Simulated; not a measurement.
# Tl2Mg2O6, a composed functional: a self-consistent calculation at fixed positions

Program: an electronic-structure code (development build), plane waves with its own PAW datasets. The cell is a known structure type with other elements put in, at an estimated volume. It was generated, and needn't be a real material.

## Input

Lengths are in Å, energies in eV and positions fractional. Keys for the starting density, mixing and convergence are left out.

```yaml
crystal:
  lattice:
    - [5.787705, 0.0, 0.0]
    - [2.893852, -5.479231, 0.0]
    - [0.0, 0.0, -5.730823]
  atoms:
    - { symbol: Tl, position: [0.3263, 0.3474, 0.0] }
    - { symbol: Tl, position: [0.6737, 0.6526, 0.0] }
    - { symbol: Mg, position: [0.1887, 0.6226, 0.5] }
    - { symbol: Mg, position: [0.8113, 0.3774, 0.5] }
    - { symbol: O, position: [0.5, 0.5, 0.752] }
    - { symbol: O, position: [0.0, 0.5, 0.248] }
    - { symbol: O, position: [0.5, 0.5, 0.248] }
    - { symbol: O, position: [0.0, 0.5, 0.752] }
    - { symbol: O, position: [0.0, 0.0, 0.5] }
    - { symbol: O, position: [0.5, 0.0, 0.0] }
kpoints:
  mp_grid: { grid: [3, 2, 2], shift: [0, 0, 0] }
magnetization:
  spin_polarized: false
scf:
  occupations: { method: cold, width: 0.0115 }
hamiltonian:
  pseudopotentials: { kind: paw }
  xc:
    exchange: hjs_pbesol
    correlation: pbesol
    exx: { coeff: 0.222, omega: 0.278 }
basis:
  ecutwfc: 420
```

## Result

The hybrid ran on the mesh above. Its free energy and density were then corrected to a 4×4×3 mesh, by adding the change that a PBEsol run showed between the two meshes.

- Free energy: -29862.5613 eV per cell, -2986.2561 eV per atom (its zero depends on the PAW datasets)
- Valence electrons: 82
- k-points at the start of the run: 8
- Spin: not polarised

Electrons near each atom are the smooth valence density's integral over a sphere (radii in Å: Tl 1.40, Mg 1.40, O 0.95). The spheres may overlap, only waves up to 11 Å⁻¹ are summed, and the values aren't ionic charges.

| Atom | Electrons |
|---|---|
| Tl 1 | 11.61 |
| Tl 2 | 11.61 |
| Mg 3 | 9.26 |
| Mg 4 | 9.26 |
| O 5 | 5.63 |
| O 6 | 5.63 |
| O 7 | 5.63 |
| O 8 | 5.63 |
| O 9 | 5.40 |
| O 10 | 5.77 |

Long-wave Fourier components of the smooth valence density, as its integral over the cell times exp(-iG·r), in electrons:

| h k l | d, Å | Re | Im |
|---|---|---|---|
| 0 0 1 | 5.731 | 3.90 | 0.00 |
| 0 1 0 | 5.479 | -35.4 | 0.00 |
| 1 1 0 | 5.118 | -2.92 | 0.00 |
| 1 0 0 | 5.118 | -2.91 | 0.00 |
| 0 1 1 | 3.960 | 1.09 | 0.00 |
| 0 1 -1 | 3.960 | 1.09 | 0.00 |
| 1 0 1 | 3.817 | -23.8 | 0.00 |
| 1 0 -1 | 3.817 | -23.8 | 0.00 |
| 1 1 1 | 3.817 | -23.8 | 0.00 |
| 1 1 -1 | 3.817 | -23.8 | 0.00 |
| 1 2 0 | 3.089 | 0.58 | 0.00 |
| 1 -1 0 | 3.089 | 0.59 | 0.00 |
| 2 1 0 | 2.894 | 17.9 | 0.00 |
| 0 0 2 | 2.865 | 18.2 | 0.00 |

This state isn't known to be the ground state.
